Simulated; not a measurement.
# ZnSe, a composed functional: a self-consistent calculation at fixed positions

Program: an electronic-structure code (development build), plane waves with its own PAW datasets. The cell is a known structure type with other elements put in, at an estimated volume. It was generated, and needn't be a real material.

## Input

Lengths are in Å, energies in eV and positions fractional. Keys for the starting density, mixing and convergence are left out.

```yaml
crystal:
  lattice:
    - [0.0, 2.802515, 2.802515]
    - [2.802515, 0.0, 2.802515]
    - [2.802515, 2.802515, 0.0]
  atoms:
    - { symbol: Zn, position: [0.0, 0.0, 0.0] }
    - { symbol: Se, position: [0.25, 0.25, 0.25] }
kpoints:
  mp_grid: { grid: [3, 3, 3], shift: [0, 0, 0] }
magnetization:
  spin_polarized: false
scf:
  occupations: { method: fermi_dirac }
hamiltonian:
  pseudopotentials: { kind: paw }
  xc:
    exchange: pbe
    correlation: pbe
    exx: { coeff: 0.311, omega: 0.295 }
basis:
  ecutwfc: 420
```

## Result

The hybrid ran on the mesh above. Its free energy and density were then corrected to a 6×6×6 mesh, by adding the change that a PBE run showed between the two meshes.

- Free energy: -8791.5720 eV per cell, -4395.7860 eV per atom (its zero depends on the PAW datasets)
- Valence electrons: 28
- k-points at the start of the run: 4
- Spin: not polarised

Electrons near each atom are the smooth valence density's integral over a sphere (radii in Å: Zn 1.40, Se 1.40). The spheres may overlap, only waves up to 11 Å⁻¹ are summed, and the values aren't ionic charges.

| Atom | Electrons |
|---|---|
| Zn 1 | 11.35 |
| Se 2 | 15.22 |

Long-wave Fourier components of the smooth valence density, as its integral over the cell times exp(-iG·r), in electrons:

| h k l | d, Å | Re | Im |
|---|---|---|---|
| 0 0 1 | 3.236 | 8.76 | -11.5 |
| 0 1 0 | 3.236 | 8.76 | -11.5 |
| 1 0 0 | 3.236 | 8.76 | -11.5 |
| 1 1 1 | 3.236 | 8.76 | 11.5 |
| 0 1 1 | 2.803 | -2.28 | 0.00 |
| 1 0 1 | 2.803 | -2.28 | 0.00 |
| 1 1 0 | 2.803 | -2.28 | 0.00 |
| 0 1 -1 | 1.982 | 14.1 | 0.00 |
| 1 0 -1 | 1.982 | 14.1 | 0.00 |
| 1 1 2 | 1.982 | 14.1 | 0.00 |
| 1 -1 0 | 1.982 | 14.1 | 0.00 |
| 1 2 1 | 1.982 | 14.1 | 0.00 |
| 2 1 1 | 1.982 | 14.1 | 0.00 |
| 0 1 2 | 1.690 | 5.53 | 6.43 |

This state isn't known to be the ground state.
